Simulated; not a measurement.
# CuW2Sb3, PBE: a self-consistent calculation at fixed positions

Program: an electronic-structure code (development build), plane waves with its own PAW datasets. The cell is a known structure type with other elements put in, then strained and with its atoms displaced. It was generated, and needn't be a real material.

## Input

Lengths are in Å, energies in eV and positions fractional. Keys for the starting density, mixing and convergence are left out.

```yaml
crystal:
  lattice:
    - [3.9672, -0.11773, -0.107241]
    - [-0.11773, 3.861353, 0.041681]
    - [-0.236697, 0.091996, 8.441489]
  atoms:
    - { symbol: Cu, position: [0.013877, 0.018502, 0.996121] }
    - { symbol: W, position: [0.003197, 0.510871, 0.728398] }
    - { symbol: W, position: [0.510281, 0.998373, 0.260822] }
    - { symbol: Sb, position: [0.519969, 0.492612, 0.005104] }
    - { symbol: Sb, position: [0.996966, 0.460426, 0.375311] }
    - { symbol: Sb, position: [0.517557, 0.978432, 0.61611] }
kpoints:
  mp_grid: { grid: [5, 5, 2], shift: [0.5, 0.0, 0.5] }
magnetization:
  spin_polarized: false
scf:
  occupations: { method: fermi_dirac }
  lower_state_search: "off"
hamiltonian:
  pseudopotentials: { kind: paw }
  xc: pbe
basis:
  ecutwfc: 420
```

## Result

- Free energy: -46845.3135 eV per cell, -7807.5522 eV per atom (its zero depends on the PAW datasets)
- Energy extrapolated to zero smearing: -46845.2558 eV per cell
- Valence electrons: 92
- k-points at the start of the run: 25
- Spin: not polarised

Electrons near each atom are the smooth valence density's integral over a sphere (radii in Å: Cu 1.40, W 1.40, Sb 1.40). The spheres may overlap, only waves up to 11 Å⁻¹ are summed, and the values aren't ionic charges.

| Atom | Electrons |
|---|---|
| Cu 1 | 18.49 |
| W 2 | 12.12 |
| W 3 | 12.19 |
| Sb 4 | 13.14 |
| Sb 5 | 13.14 |
| Sb 6 | 13.15 |

Long-wave Fourier components of the smooth valence density, as its integral over the cell times exp(-iG·r), in electrons:

| h k l | d, Å | Re | Im |
|---|---|---|---|
| 0 0 1 | 8.431 | 9.39 | -0.62 |
| 0 0 2 | 4.215 | 9.63 | -1.16 |
| 1 0 0 | 3.957 | 5.56 | 1.77 |
| 0 1 0 | 3.856 | 5.68 | -2.80 |
| 1 0 -1 | 3.659 | 5.04 | -5.44 |
| 0 1 1 | 3.532 | 2.39 | -4.58 |
| 1 0 1 | 3.510 | 5.53 | 2.96 |
| 0 1 -1 | 3.481 | 8.66 | 1.24 |
| 1 0 -2 | 2.966 | 4.13 | -16.2 |
| 0 1 2 | 2.873 | 9.75 | -15.1 |
| 1 -1 0 | 2.847 | -7.66 | 3.12 |
| 0 1 -2 | 2.818 | 2.91 | 10.0 |
| 1 0 2 | 2.810 | 5.80 | 14.7 |
| 0 0 3 | 2.810 | 37.1 | 1.51 |

This state isn't known to be the ground state.
